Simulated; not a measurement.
# Pt4Na2, LDA: a self-consistent calculation at fixed positions

Program: an electronic-structure code (development build), plane waves with its own PAW datasets. The cell is strained, with displaced atoms. It was generated, and needn't be a real material.

## Input

Lengths are in Å, energies in eV and positions fractional. Keys for the starting density, mixing and convergence are left out.

```yaml
crystal:
  lattice:
    - [0.066472, 3.458414, 3.666769]
    - [3.796625, 0.015034, 3.718207]
    - [3.884107, 3.597335, -0.072449]
  atoms:
    - { symbol: Pt, position: [0.429335, 0.535419, 0.518419] }
    - { symbol: Pt, position: [0.002658, 0.492642, 0.492075] }
    - { symbol: Pt, position: [0.499063, 0.550976, 0.936417] }
    - { symbol: Pt, position: [0.511535, 0.024757, 0.51741] }
    - { symbol: Na, position: [0.08111, 0.139743, 0.115657] }
    - { symbol: Na, position: [0.8682, 0.89966, 0.842563] }
kpoints:
  mp_grid: { grid: [4, 4, 4], shift: [0.0, 0.5, 0.0] }
magnetization:
  spin_polarized: false
scf:
  occupations: { method: fermi_dirac, width: 0.0137 }
  lower_state_search: "off"
hamiltonian:
  pseudopotentials: { kind: paw }
  xc: lda
basis:
  ecutwfc: 420
```

## Result

- Free energy: -51913.2483 eV per cell, -8652.2081 eV per atom (its zero depends on the PAW datasets)
- Energy extrapolated to zero smearing: -51913.2469 eV per cell
- Valence electrons: 90
- k-points at the start of the run: 32
- Spin: not polarised

Electrons near each atom are the smooth valence density's integral over a sphere (radii in Å: Pt 1.40, Na 1.40). The spheres may overlap, only waves up to 11 Å⁻¹ are summed, and the values aren't ionic charges.

| Atom | Electrons |
|---|---|
| Pt 1 | 17.34 |
| Pt 2 | 17.36 |
| Pt 3 | 17.30 |
| Pt 4 | 17.36 |
| Na 5 | 8.50 |
| Na 6 | 8.55 |

Long-wave Fourier components of the smooth valence density, as its integral over the cell times exp(-iG·r), in electrons:

| h k l | d, Å | Re | Im |
|---|---|---|---|
| 0 0 1 | 4.366 | -19.1 | 9.19 |
| 1 1 1 | 4.250 | 17.1 | -5.41 |
| 0 1 0 | 4.229 | -15.8 | 3.25 |
| 1 0 0 | 4.145 | -14.3 | -3.30 |
| 0 1 1 | 3.804 | -0.90 | -0.69 |
| 1 1 0 | 3.727 | 1.53 | 1.45 |
| 1 0 1 | 3.517 | 0.74 | -3.36 |
| 1 0 -1 | 2.668 | 11.6 | 10.2 |
| 1 2 1 | 2.656 | -13.2 | -5.14 |
| 1 1 2 | 2.638 | -12.0 | 3.59 |
| 0 1 -1 | 2.602 | 14.1 | 2.51 |
| 1 -1 0 | 2.530 | 9.24 | 11.7 |
| 2 1 1 | 2.515 | -11.8 | 4.12 |
| 0 1 2 | 2.311 | -23.9 | -5.61 |

This state isn't known to be the ground state.
